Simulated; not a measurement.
# O2AgCu, PBE +U with spin-orbit coupling: a self-consistent calculation at fixed positions

Program: an electronic-structure code (development build), plane waves with its own PAW datasets. The cell is strained, with displaced atoms. It was generated, and needn't be a real material.

## Input

Lengths are in Å, energies in eV and positions fractional. Keys for the starting density, mixing and convergence are left out.

```yaml
crystal:
  lattice:
    - [-0.008955, 2.832403, -0.067518]
    - [3.032123, -1.425886, 0.034329]
    - [1.80642, 0.12849, -5.594811]
  atoms:
    - { symbol: O, position: [0.136488, 0.261131, 0.326069] }
    - { symbol: O, position: [0.853385, 0.675682, 0.721626] }
    - { symbol: Ag, position: [0.029427, 0.019884, 0.986101] }
    - { symbol: Cu, position: [0.516656, 0.015661, 0.497785], spin: 1, spin_axis: [0.30718, 0.02185, -0.9514] }
kpoints:
  mp_grid: { grid: [7, 6, 3], shift: [0.0, 0.5, 0.5] }
magnetization:
  noncollinear: true
  spin_orbit: true
scf:
  occupations: { method: fermi_dirac, width: 0.0772 }
hamiltonian:
  pseudopotentials: { kind: paw_fr }
  xc: pbe
  hubbard:
    projectors: all-electron-ortho-atomic
    sites: [{ species: Cu, l: d, u: 4.89, j: 0.53 }]
basis:
  ecutwfc: 420
```

## Result

- Free energy: -15348.0123 eV per cell, -3837.0031 eV per atom (its zero depends on the PAW datasets)
- Energy extrapolated to zero smearing: -15348.0010 eV per cell
- Valence electrons: 50
- k-points at the start of the run: 126
- Spin: spinor wavefunctions
- Total spin moment of the cell: about (0.0, 0.0, 0.0) μB

Electrons near each atom are the smooth valence density's integral over a sphere (radii in Å: O 0.95, Ag 1.40, Cu 1.40). The spheres may overlap, only waves up to 11 Å⁻¹ are summed, and the values aren't ionic charges. The spin moments are the program's own, under a smooth weight round each atom that overlaps its neighbours', so an atom can show some of a neighbour's spin and they needn't add up to the total.

| Atom | Electrons | Spin moment (x, y, z), μB |
|---|---|---|
| O 1 | 5.67 | 0.00, 0.00, -0.01 |
| O 2 | 5.55 | 0.00, 0.00, 0.00 |
| Ag 3 | 17.97 | 0.00, 0.00, 0.01 |
| Cu 4 | 19.71 | 0.01, 0.00, -0.04 |

Eigenvalues of the Hubbard occupation matrices (spin and orbital together):

- Cu 4 3d: 0.68 0.72 0.98 0.98 0.99 0.99 0.99 0.99 1.00 1.00

Long-wave Fourier components of the smooth valence density, as the integral over the cell of the density times exp(-iG·r), in electrons:

| h k l | d, Å | Re | Im |
|---|---|---|---|
| 0 0 1 | 5.590 | -4.26 | 1.73 |
| 0 1 1 | 2.958 | -8.96 | 0.40 |
| 0 1 0 | 2.881 | 24.0 | -3.35 |
| 0 0 2 | 2.795 | 19.4 | 4.45 |
| 1 -1 0 | 2.561 | 2.17 | -1.30 |
| 1 0 0 | 2.519 | 2.38 | -0.50 |
| 1 0 1 | 2.466 | 16.6 | -1.41 |
| 1 -1 -1 | 2.416 | 16.2 | -1.66 |
| 0 1 2 | 2.410 | 29.2 | -0.95 |
| 0 1 -1 | 2.290 | 3.85 | 1.71 |
| 1 -1 1 | 2.250 | 26.0 | -0.92 |
| 1 0 -1 | 2.158 | 24.4 | -3.26 |
| 1 0 2 | 2.062 | -2.97 | 0.89 |
| 1 -1 -2 | 1.983 | -2.98 | -1.57 |

This state isn't known to be the ground state.
